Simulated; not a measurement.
# NiO2H2, r2SCAN: a self-consistent calculation at fixed positions

Program: an electronic-structure code (development build), plane waves with its own PAW datasets. The cell is strained, with displaced atoms. It was generated, and needn't be a real material.

## Input

Lengths are in Å, energies in eV and positions fractional. Keys for the starting density, mixing and convergence are left out.

```yaml
crystal:
  lattice:
    - [3.06655, -0.013777, -0.007729]
    - [-1.545206, 2.748175, -0.014655]
    - [-0.011386, -0.031502, 4.599256]
  atoms:
    - { symbol: Ni, position: [0.030803, 0.00243, 0.003641] }
    - { symbol: O, position: [0.362547, 0.664172, 0.204217] }
    - { symbol: O, position: [0.647885, 0.310765, 0.787445] }
    - { symbol: H, position: [0.351295, 0.658456, 0.45759] }
    - { symbol: H, position: [0.673678, 0.338909, 0.557857] }
kpoints:
  mp_grid: { grid: [7, 7, 4], shift: [0.0, 0.5, 0.0] }
magnetization:
  spin_polarized: true
scf:
  occupations: { method: fermi_dirac }
hamiltonian:
  pseudopotentials: { kind: paw }
  xc: r2scan
basis:
  ecutwfc: 500
```

## Result

- Free energy: -7013.6958 eV per cell, -1402.7392 eV per atom (its zero depends on the PAW datasets)
- Energy extrapolated to zero smearing: -7013.6958 eV per cell
- Valence electrons: 32
- k-points at the start of the run: 99
- Spin: collinear
- Total spin moment of the cell: about 2.0 μB

Electrons near each atom are the smooth valence density's integral over a sphere (radii in Å: Ni 1.38, O 0.95, H 0.66). The spheres may overlap, only waves up to 11 Å⁻¹ are summed, and the values aren't ionic charges. The spin moments are the program's own, from other spheres that don't overlap.

| Atom | Electrons | Spin moment, μB |
|---|---|---|
| Ni 1 | 17.85 | 1.64 |
| O 2 | 5.76 | 0.10 |
| O 3 | 5.83 | 0.07 |
| H 4 | 0.68 | 0.00 |
| H 5 | 0.85 | 0.00 |

Long-wave Fourier components of the smooth valence density, as the integral over the cell of the density times exp(-iG·r), in electrons:

| h k l | d, Å | Re | Im |
|---|---|---|---|
| 0 0 1 | 4.599 | 17.0 | -0.21 |
| 0 1 0 | 2.741 | 8.69 | -0.51 |
| 1 -1 0 | 2.686 | 8.71 | -1.86 |
| 1 0 0 | 2.666 | 6.88 | -2.22 |
| 0 1 -1 | 2.369 | 4.78 | -0.27 |
| 0 1 1 | 2.341 | 17.8 | 0.10 |
| 1 -1 1 | 2.322 | 17.6 | -2.90 |
| 1 0 -1 | 2.318 | 16.4 | -2.25 |
| 1 -1 -1 | 2.317 | 4.58 | -0.83 |
| 0 0 2 | 2.299 | 5.85 | -0.92 |
| 1 0 1 | 2.296 | 4.98 | -2.50 |
| 0 1 -2 | 1.774 | 9.25 | 0.29 |
| 1 0 -2 | 1.751 | 13.3 | -1.78 |
| 0 1 2 | 1.750 | 12.8 | 0.01 |

This state isn't known to be the ground state.
